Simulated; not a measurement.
# YbS2Rb, PBEsol with spin-orbit coupling: a self-consistent calculation at fixed positions

Program: an electronic-structure code (development build), plane waves with its own PAW datasets. The cell is strained, with displaced atoms. It was generated, and needn't be a real material.

## Input

Lengths are in Å, energies in eV and positions fractional. Keys for the starting density, mixing and convergence are left out.

```yaml
crystal:
  lattice:
    - [2.027454, 3.502058, -0.029664]
    - [-1.996326, 3.484087, -0.042877]
    - [0.014695, -2.408179, 7.689124]
  atoms:
    - { symbol: Yb, position: [0.511853, 0.503808, 0.499696], spin: 1, spin_axis: [0.00182, -0.29888, 0.95429] }
    - { symbol: S, position: [0.219821, 0.235344, 0.695915] }
    - { symbol: S, position: [0.773299, 0.738801, 0.304454] }
    - { symbol: Rb, position: [0.012607, 0.989392, 0.005197] }
kpoints:
  mp_grid: { grid: [5, 5, 3], shift: [0.0, 0.5, 0.5] }
magnetization:
  noncollinear: true
  spin_orbit: true
scf:
  occupations: { method: fermi_dirac }
hamiltonian:
  pseudopotentials: { kind: paw_fr }
  xc: pbesol
basis:
  ecutwfc: 420
```

## Result

- Free energy: -18686.0391 eV per cell, -4671.5098 eV per atom (its zero depends on the PAW datasets)
- Energy extrapolated to zero smearing: -18685.9290 eV per cell
- Valence electrons: 45
- k-points at the start of the run: 75
- Spin: spinor wavefunctions
- Total spin moment of the cell: about (0.0, 0.0, 0.0) μB

Electrons near each atom are the smooth valence density's integral over a sphere (radii in Å: Yb 1.40, S 1.32, Rb 1.40). The spheres may overlap, only waves up to 11 Å⁻¹ are summed, and the values aren't ionic charges. The spin moments are the program's own, under a smooth weight round each atom that overlaps its neighbours', so an atom can show some of a neighbour's spin and they needn't add up to the total.

| Atom | Electrons | Spin moment (x, y, z), μB |
|---|---|---|
| Yb 1 | 21.93 | 0.00, -0.01, 0.03 |
| S 2 | 5.31 | 0.00, 0.00, 0.00 |
| S 3 | 5.32 | 0.00, 0.00, 0.00 |
| Rb 4 | 7.48 | 0.00, 0.00, 0.00 |

Long-wave Fourier components of the smooth valence density, as the integral over the cell of the density times exp(-iG·r), in electrons:

| h k l | d, Å | Re | Im |
|---|---|---|---|
| 0 0 1 | 7.664 | -18.1 | -0.29 |
| 0 0 2 | 3.832 | 18.0 | -0.27 |
| 1 1 -1 | 3.463 | -11.5 | 1.98 |
| 1 0 0 | 3.458 | -11.5 | 0.95 |
| 0 1 0 | 3.426 | -12.6 | 0.76 |
| 1 0 -1 | 3.353 | 15.8 | -1.70 |
| 0 1 -1 | 3.340 | 16.1 | -0.48 |
| 1 1 0 | 3.322 | 15.8 | -2.41 |
| 1 1 -2 | 3.013 | 25.2 | -0.95 |
| 1 0 1 | 2.983 | 25.0 | -1.54 |
| 0 1 1 | 2.951 | 25.1 | 0.18 |
| 0 1 -2 | 2.793 | -9.01 | 1.18 |
| 1 0 -2 | 2.791 | -9.53 | 1.23 |
| 1 1 1 | 2.754 | -9.50 | 1.58 |

This state isn't known to be the ground state.
